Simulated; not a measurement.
# Ni3Nb, PBE: a self-consistent calculation at fixed positions

Program: an electronic-structure code (development build), plane waves with its own PAW datasets. The cell is a known structure type with other elements put in, then strained and with its atoms displaced. It was generated, and needn't be a real material.

## Input

Lengths are in Å, energies in eV and positions fractional. Keys for the starting density, mixing and convergence are left out.

```yaml
crystal:
  lattice:
    - [3.701279, 0.00611, -0.058604]
    - [0.00611, 3.726436, 0.040447]
    - [-0.058604, 0.040447, 3.827252]
  atoms:
    - { symbol: Ni, position: [0.978086, 0.491712, 0.485061] }
    - { symbol: Ni, position: [0.557972, 0.972147, 0.532748] }
    - { symbol: Ni, position: [0.540483, 0.530362, 0.982809] }
    - { symbol: Nb, position: [0.018185, 0.076399, 0.022774] }
kpoints:
  mp_grid: { grid: [5, 5, 5], shift: [0.5, 0.5, 0.0] }
magnetization:
  spin_polarized: false
scf:
  occupations: { method: fermi_dirac }
  lower_state_search: "off"
hamiltonian:
  pseudopotentials: { kind: paw }
  xc: pbe
basis:
  ecutwfc: 420
```

## Result

- Free energy: -22071.5497 eV per cell, -5517.8874 eV per atom (its zero depends on the PAW datasets)
- Energy extrapolated to zero smearing: -22071.4613 eV per cell
- Valence electrons: 67
- k-points at the start of the run: 63
- Spin: not polarised

Electrons near each atom are the smooth valence density's integral over a sphere (radii in Å: Ni 1.38, Nb 1.40). The spheres may overlap, only waves up to 11 Å⁻¹ are summed, and the values aren't ionic charges.

| Atom | Electrons |
|---|---|
| Ni 1 | 17.95 |
| Ni 2 | 17.87 |
| Ni 3 | 17.91 |
| Nb 4 | 11.47 |

Long-wave Fourier components of the smooth valence density, as the integral over the cell of the density times exp(-iG·r), in electrons:

| h k l | d, Å | Re | Im |
|---|---|---|---|
| 0 0 1 | 3.825 | -6.34 | 2.07 |
| 0 1 0 | 3.726 | -7.47 | 0.77 |
| 1 0 0 | 3.700 | -5.33 | 10.2 |
| 1 0 -1 | 2.702 | -6.25 | 2.18 |
| 0 1 1 | 2.698 | -8.14 | -0.09 |
| 0 1 -1 | 2.641 | -5.80 | -3.44 |
| 1 1 0 | 2.630 | -8.71 | -8.67 |
| 1 -1 0 | 2.620 | -5.51 | 6.71 |
| 1 0 1 | 2.619 | -8.67 | -9.34 |
| 1 -1 -1 | 2.200 | 36.7 | -3.58 |
| 1 1 -1 | 2.175 | 35.6 | -6.49 |
| 1 1 1 | 2.160 | 34.5 | -7.71 |
| 1 -1 1 | 2.125 | 33.8 | -4.10 |
| 0 0 2 | 1.913 | 32.1 | -0.94 |

This state isn't known to be the ground state. Spin polarisation was switched off, and a magnetic state may lie much lower.
